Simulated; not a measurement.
# Ge8, a composed functional: a self-consistent calculation at fixed positions

Program: an electronic-structure code (development build), plane waves with its own PAW datasets. The cell is a known structure type with other elements put in, at an estimated volume. It was generated, and needn't be a real material.

## Input

Lengths are in Å, energies in eV and positions fractional. Keys for the starting density, mixing and convergence are left out.

```yaml
crystal:
  lattice:
    - [4.302178, 0.0, 0.0]
    - [0.0, 4.451566, 0.0]
    - [0.0, 0.0, 6.069323]
  atoms:
    - { symbol: Ge, position: [0.25, 0.208, 0.036] }
    - { symbol: Ge, position: [0.25, 0.292, 0.536] }
    - { symbol: Ge, position: [0.75, 0.792, 0.964] }
    - { symbol: Ge, position: [0.75, 0.708, 0.464] }
    - { symbol: Ge, position: [0.25, 0.842, 0.319] }
    - { symbol: Ge, position: [0.25, 0.658, 0.819] }
    - { symbol: Ge, position: [0.75, 0.158, 0.681] }
    - { symbol: Ge, position: [0.75, 0.342, 0.181] }
kpoints:
  mp_grid: { grid: [4, 4, 3], shift: [0.5, 0.5, 0.0] }
magnetization:
  spin_polarized: false
scf:
  occupations: { method: fermi_dirac }
  lower_state_search: "off"
hamiltonian:
  pseudopotentials: { kind: paw }
  xc: { exchange: rpw86, correlation: pbe }
basis:
  ecutwfc: 420
```

## Result

- Free energy: -34600.8790 eV per cell, -4325.1099 eV per atom (its zero depends on the PAW datasets)
- Energy extrapolated to zero smearing: -34600.8285 eV per cell
- Valence electrons: 112
- k-points at the start of the run: 8
- Spin: not polarised

Electrons near each atom are the smooth valence density's integral over a sphere (radii in Å: Ge 1.40). The spheres may overlap, only waves up to 11 Å⁻¹ are summed, and the values aren't ionic charges.

| Atom | Electrons |
|---|---|
| Ge 1 | 13.36 |
| Ge 2 | 13.36 |
| Ge 3 | 13.36 |
| Ge 4 | 13.36 |
| Ge 5 | 13.37 |
| Ge 6 | 13.37 |
| Ge 7 | 13.37 |
| Ge 8 | 13.37 |

Long-wave Fourier components of the smooth valence density, as its integral over the cell times exp(-iG·r), in electrons:

| h k l | d, Å | Re | Im |
|---|---|---|---|
| 0 1 1 | 3.590 | 1.03 | 0.00 |
| 0 1 -1 | 3.590 | 1.03 | 0.00 |
| 1 1 0 | 3.094 | -5.06 | 0.00 |
| 1 -1 0 | 3.094 | 5.06 | 0.00 |
| 0 0 2 | 3.035 | 9.88 | 0.00 |
| 1 1 1 | 2.756 | -20.5 | 0.00 |
| 1 1 -1 | 2.756 | 20.5 | 0.00 |
| 1 -1 1 | 2.756 | -20.5 | 0.00 |
| 1 -1 -1 | 2.756 | 20.5 | 0.00 |
| 0 1 2 | 2.507 | -36.8 | 0.00 |
| 0 1 -2 | 2.507 | 36.8 | 0.00 |
| 1 0 2 | 2.480 | 11.2 | 0.00 |
| 1 0 -2 | 2.480 | -11.2 | 0.00 |
| 0 2 0 | 2.226 | -40.2 | 0.00 |

This state isn't known to be the ground state.
